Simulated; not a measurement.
# Ce2Cd4, PBE: a self-consistent calculation at fixed positions

Program: an electronic-structure code (development build), plane waves with its own PAW datasets. The cell is a known structure type with other elements put in, then strained and with its atoms displaced. It was generated, and needn't be a real material.

## Input

Lengths are in Å, energies in eV and positions fractional. Keys for the starting density, mixing and convergence are left out.

```yaml
crystal:
  lattice:
    - [-0.010274, 4.404246, 4.396176]
    - [4.409739, -0.013276, 4.399178]
    - [4.407554, 4.405063, -0.011091]
  atoms:
    - { symbol: Ce, position: [0.983183, 0.02369, 0.98117], spin: 1.0 }
    - { symbol: Ce, position: [0.243836, 0.283861, 0.240124], spin: 1.0 }
    - { symbol: Cd, position: [0.616352, 0.642796, 0.621222] }
    - { symbol: Cd, position: [0.126609, 0.60033, 0.651892] }
    - { symbol: Cd, position: [0.627702, 0.606733, 0.140807] }
    - { symbol: Cd, position: [0.57837, 0.136521, 0.659057] }
kpoints:
  mp_grid: { grid: [4, 4, 4], shift: [0.5, 0.5, 0.5] }
magnetization:
  spin_polarized: true
scf:
  occupations: { method: fermi_dirac }
hamiltonian:
  pseudopotentials: { kind: paw }
  xc: pbe
basis:
  ecutwfc: 420
```

## Result

- Free energy: -46170.0536 eV per cell, -7695.0089 eV per atom (its zero depends on the PAW datasets)
- Energy extrapolated to zero smearing: -46169.7737 eV per cell
- Valence electrons: 104
- k-points at the start of the run: 32
- Spin: collinear
- Total spin moment of the cell: about 2.5 μB

Electrons near each atom are the smooth valence density's integral over a sphere (radii in Å: Ce 1.40, Cd 1.40). The spheres may overlap, only waves up to 11 Å⁻¹ are summed, and the values aren't ionic charges. The spin moments are the program's own, from other spheres that don't overlap.

| Atom | Electrons | Spin moment, μB |
|---|---|---|
| Ce 1 | 9.26 | 1.11 |
| Ce 2 | 9.27 | 1.10 |
| Cd 3 | 18.71 | 0.00 |
| Cd 4 | 18.73 | 0.00 |
| Cd 5 | 18.71 | 0.00 |
| Cd 6 | 18.73 | 0.00 |

Long-wave Fourier components of the smooth valence density, as its integral over the cell times exp(-iG·r), in electrons:

| h k l | d, Å | Re | Im |
|---|---|---|---|
| 0 1 0 | 5.099 | -20.4 | 12.0 |
| 0 0 1 | 5.095 | -12.1 | 19.8 |
| 1 0 0 | 5.094 | -19.4 | 12.3 |
| 1 1 1 | 5.078 | -15.0 | -15.7 |
| 0 1 1 | 4.414 | 2.79 | 0.28 |
| 1 0 1 | 4.411 | 7.26 | 0.63 |
| 1 1 0 | 4.403 | -5.22 | 0.50 |
| 1 -1 0 | 3.124 | 10.1 | 0.23 |
| 0 1 -1 | 3.121 | 8.85 | -5.00 |
| 1 0 -1 | 3.120 | 8.07 | 3.61 |
| 1 1 2 | 3.116 | 9.00 | -3.26 |
| 1 2 1 | 3.114 | 9.27 | 4.36 |
| 2 1 1 | 3.111 | 8.86 | 4.50 |
| 1 -1 1 | 2.664 | 16.2 | -24.1 |

This state isn't known to be the ground state. An open f shell has many self-consistent states, and a run often ends in a higher one.
